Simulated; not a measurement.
# LuSr2Cu2Se6, a composed functional: a self-consistent calculation at fixed positions

Program: an electronic-structure code (development build), plane waves with its own PAW datasets. The cell is a crystal's, with a point defect. It was generated, and needn't be a real material.

## Input

Lengths are in Å, energies in eV and positions fractional. Keys for the starting density, mixing and convergence are left out.

```yaml
crystal:
  lattice:
    - [4.297087, -0.036829, 0.036966]
    - [2.209519, -6.765447, -0.127544]
    - [-0.094712, -0.225982, -10.449118]
  atoms:
    - { symbol: Lu, position: [0.022628, 0.992359, 0.496644] }
    - { symbol: Sr, position: [0.703563, 0.518461, 0.749285] }
    - { symbol: Sr, position: [0.194869, 0.510244, 0.239418] }
    - { symbol: Cu, position: [0.436615, 0.043646, 0.732248] }
    - { symbol: Cu, position: [0.51701, 0.946872, 0.261015] }
    - { symbol: Se, position: [0.351197, 0.28332, 0.914423] }
    - { symbol: Se, position: [0.669372, 0.742002, 0.437179] }
    - { symbol: Se, position: [0.652096, 0.756357, 0.04489] }
    - { symbol: Se, position: [0.399454, 0.234807, 0.583432] }
    - { symbol: Se, position: [0.045855, 0.849699, 0.722474] }
    - { symbol: Se, position: [0.990576, 0.147189, 0.218311] }
kpoints:
  mp_grid: { grid: [5, 3, 2], shift: [0.0, 0.5, 0.5] }
magnetization:
  spin_polarized: false
scf:
  occupations: { method: fermi_dirac }
  lower_state_search: "off"
hamiltonian:
  pseudopotentials: { kind: paw }
  xc: { exchange: { slater: 0.85, b88: 0.15 }, correlation: pbe }
basis:
  ecutwfc: 420
```

## Result

- Free energy: -66593.9248 eV per cell, -6053.9932 eV per atom (its zero depends on the PAW datasets)
- Energy extrapolated to zero smearing: -66593.7615 eV per cell
- Valence electrons: 179
- k-points at the start of the run: 15
- Spin: not polarised

Electrons near each atom are the smooth valence density's integral over a sphere (radii in Å: Lu 1.40, Sr 1.40, Cu 1.40, Se 1.40). The spheres may overlap, only waves up to 11 Å⁻¹ are summed, and the values aren't ionic charges.

| Atom | Electrons |
|---|---|
| Lu 1 | 22.93 |
| Sr 2 | 7.99 |
| Sr 3 | 7.97 |
| Cu 4 | 18.98 |
| Cu 5 | 18.62 |
| Se 6 | 14.76 |
| Se 7 | 15.12 |
| Se 8 | 14.70 |
| Se 9 | 15.40 |
| Se 10 | 15.13 |
| Se 11 | 14.92 |

Long-wave Fourier components of the smooth valence density, as its integral over the cell times exp(-iG·r), in electrons:

| h k l | d, Å | Re | Im |
|---|---|---|---|
| 0 0 1 | 10.441 | -25.8 | 4.94 |
| 0 1 0 | 6.742 | 56.2 | 4.12 |
| 0 1 1 | 5.779 | -16.5 | -5.46 |
| 0 1 -1 | 5.554 | -38.6 | -3.12 |
| 0 0 2 | 5.220 | -17.4 | -9.02 |
| 0 1 2 | 4.217 | -17.4 | -3.32 |
| 1 1 0 | 4.115 | -32.9 | -4.22 |
| 1 0 0 | 4.072 | -17.4 | -6.36 |
| 0 1 -2 | 4.043 | -8.84 | 15.3 |
| 1 1 -1 | 3.834 | 4.34 | -3.59 |
| 1 0 -1 | 3.833 | -31.5 | 8.95 |
| 1 1 1 | 3.823 | -37.6 | 1.56 |
| 1 0 1 | 3.755 | 2.16 | -6.49 |
| 0 0 3 | 3.480 | -9.04 | 2.72 |

This state isn't known to be the ground state.
